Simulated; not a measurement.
# Au4K2, r2SCAN: a self-consistent calculation at fixed positions

Program: an electronic-structure code (development build), plane waves with its own PAW datasets. The cell is a known structure type with other elements put in, then strained and with its atoms displaced. It was generated, and needn't be a real material.

## Input

Lengths are in Å, energies in eV and positions fractional. Keys for the starting density, mixing and convergence are left out.

```yaml
crystal:
  lattice:
    - [0.021489, 4.70144, 0.004179]
    - [3.688663, -2.330303, 3.98739]
    - [3.728276, 2.364035, -4.004129]
  atoms:
    - { symbol: Au, position: [0.267753, 0.303893, 0.075122] }
    - { symbol: Au, position: [0.364972, 0.852522, 0.690916] }
    - { symbol: Au, position: [0.676351, 0.067521, 0.243923] }
    - { symbol: Au, position: [0.638232, 0.728033, 0.962784] }
    - { symbol: K, position: [0.912142, 0.694406, 0.336111] }
    - { symbol: K, position: [0.012936, 0.311166, 0.696429] }
kpoints:
  mp_grid: { grid: [5, 4, 4], shift: [0.5, 0.0, 0.5] }
magnetization:
  spin_polarized: false
scf:
  occupations: { method: fermi_dirac, width: 0.0391 }
  lower_state_search: "off"
hamiltonian:
  pseudopotentials: { kind: paw }
  xc: r2scan
basis:
  ecutwfc: 500
```

## Result

- Free energy: -55738.4132 eV per cell, -9289.7355 eV per atom (its zero depends on the PAW datasets)
- Energy extrapolated to zero smearing: -55738.4105 eV per cell
- Valence electrons: 94
- k-points at the start of the run: 40
- Spin: not polarised

Electrons near each atom are the smooth valence density's integral over a sphere (radii in Å: Au 1.40, K 1.40). The spheres may overlap, only waves up to 11 Å⁻¹ are summed, and the values aren't ionic charges.

| Atom | Electrons |
|---|---|
| Au 1 | 18.04 |
| Au 2 | 17.86 |
| Au 3 | 18.17 |
| Au 4 | 18.17 |
| K 5 | 7.95 |
| K 6 | 7.92 |

Long-wave Fourier components of the smooth valence density, as its integral over the cell times exp(-iG·r), in electrons:

| h k l | d, Å | Re | Im |
|---|---|---|---|
| 0 0 1 | 5.450 | 19.0 | -4.09 |
| 0 1 0 | 5.425 | 11.8 | 7.20 |
| 1 0 0 | 4.056 | -15.4 | 1.50 |
| 1 -1 1 | 4.050 | 26.1 | 2.83 |
| 0 1 -1 | 3.998 | 8.60 | -0.11 |
| 1 0 1 | 3.987 | 5.13 | -1.76 |
| 1 -1 0 | 3.954 | 0.04 | 20.9 |
| 0 1 1 | 3.708 | -21.7 | -7.14 |
| 1 -1 2 | 2.824 | 39.5 | 3.14 |
| 1 1 0 | 2.822 | -21.4 | -4.51 |
| 1 0 -1 | 2.817 | -22.4 | 2.68 |
| 1 -2 1 | 2.806 | 8.60 | 5.30 |
| 1 0 2 | 2.749 | -21.9 | 0.20 |
| 1 1 1 | 2.744 | 17.1 | 6.87 |

This state isn't known to be the ground state.
